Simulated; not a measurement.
# F6CrCs2, a composed functional: a self-consistent calculation at fixed positions

Program: an electronic-structure code (development build), plane waves with its own PAW datasets. The cell is strained, with displaced atoms. It was generated, and needn't be a real material.

## Input

Lengths are in Å, energies in eV and positions fractional. Keys for the starting density, mixing and convergence are left out.

```yaml
crystal:
  lattice:
    - [0.012659, 4.470391, 4.453138]
    - [4.479836, 0.015176, 4.450621]
    - [4.460951, 4.448987, 0.034062]
  atoms:
    - { symbol: F, position: [0.817419, 0.172894, 0.196199] }
    - { symbol: F, position: [0.195015, 0.814982, 0.196342] }
    - { symbol: F, position: [0.163416, 0.801782, 0.808335] }
    - { symbol: F, position: [0.772495, 0.225686, 0.818086] }
    - { symbol: F, position: [0.178352, 0.193866, 0.834202] }
    - { symbol: F, position: [0.78702, 0.792474, 0.243013] }
    - { symbol: Cr, position: [0.987958, 0.005883, 0.014712] }
    - { symbol: Cs, position: [0.250609, 0.256734, 0.224898] }
    - { symbol: Cs, position: [0.760707, 0.744755, 0.760903] }
kpoints:
  mp_grid: { grid: [4, 4, 4], shift: [0.0, 0.0, 0.0] }
magnetization:
  spin_polarized: false
scf:
  occupations: { method: fermi_dirac }
  lower_state_search: "off"
hamiltonian:
  pseudopotentials: { kind: paw }
  xc: { exchange: { b88: 0.89, rpbe: 0.11 }, correlation: pbesol }
basis:
  ecutwfc: 420
```

## Result

- Free energy: -19668.1952 eV per cell, -2185.3550 eV per atom (its zero depends on the PAW datasets)
- Energy extrapolated to zero smearing: -19668.0088 eV per cell
- Valence electrons: 74
- k-points at the start of the run: 36
- Spin: not polarised

Electrons near each atom are the smooth valence density's integral over a sphere (radii in Å: F 0.96, Cr 1.40, Cs 1.40). The spheres may overlap, only waves up to 11 Å⁻¹ are summed, and the values aren't ionic charges.

| Atom | Electrons |
|---|---|
| F 1 | 6.93 |
| F 2 | 6.78 |
| F 3 | 6.73 |
| F 4 | 6.73 |
| F 5 | 6.81 |
| F 6 | 6.73 |
| Cr 7 | 17.23 |
| Cs 8 | 6.71 |
| Cs 9 | 6.71 |

Long-wave Fourier components of the smooth valence density, as its integral over the cell times exp(-iG·r), in electrons:

| h k l | d, Å | Re | Im |
|---|---|---|---|
| 1 1 1 | 5.163 | 22.9 | -0.74 |
| 1 0 0 | 5.143 | 25.5 | 2.02 |
| 0 1 0 | 5.139 | 23.9 | -0.18 |
| 0 0 1 | 5.110 | 25.8 | -2.11 |
| 0 1 1 | 4.464 | 16.3 | -7.13 |
| 1 0 1 | 4.452 | 15.5 | -1.97 |
| 1 1 0 | 4.435 | 15.8 | 0.77 |
| 1 2 1 | 3.157 | 9.69 | -4.43 |
| 2 1 1 | 3.155 | 8.84 | 1.62 |
| 1 -1 0 | 3.155 | 10.6 | -0.51 |
| 1 1 2 | 3.150 | 8.98 | -4.77 |
| 1 0 -1 | 3.135 | 10.8 | -1.02 |
| 0 1 -1 | 3.129 | 9.21 | -0.64 |
| 1 2 2 | 2.696 | 8.65 | -5.44 |

This state isn't known to be the ground state.
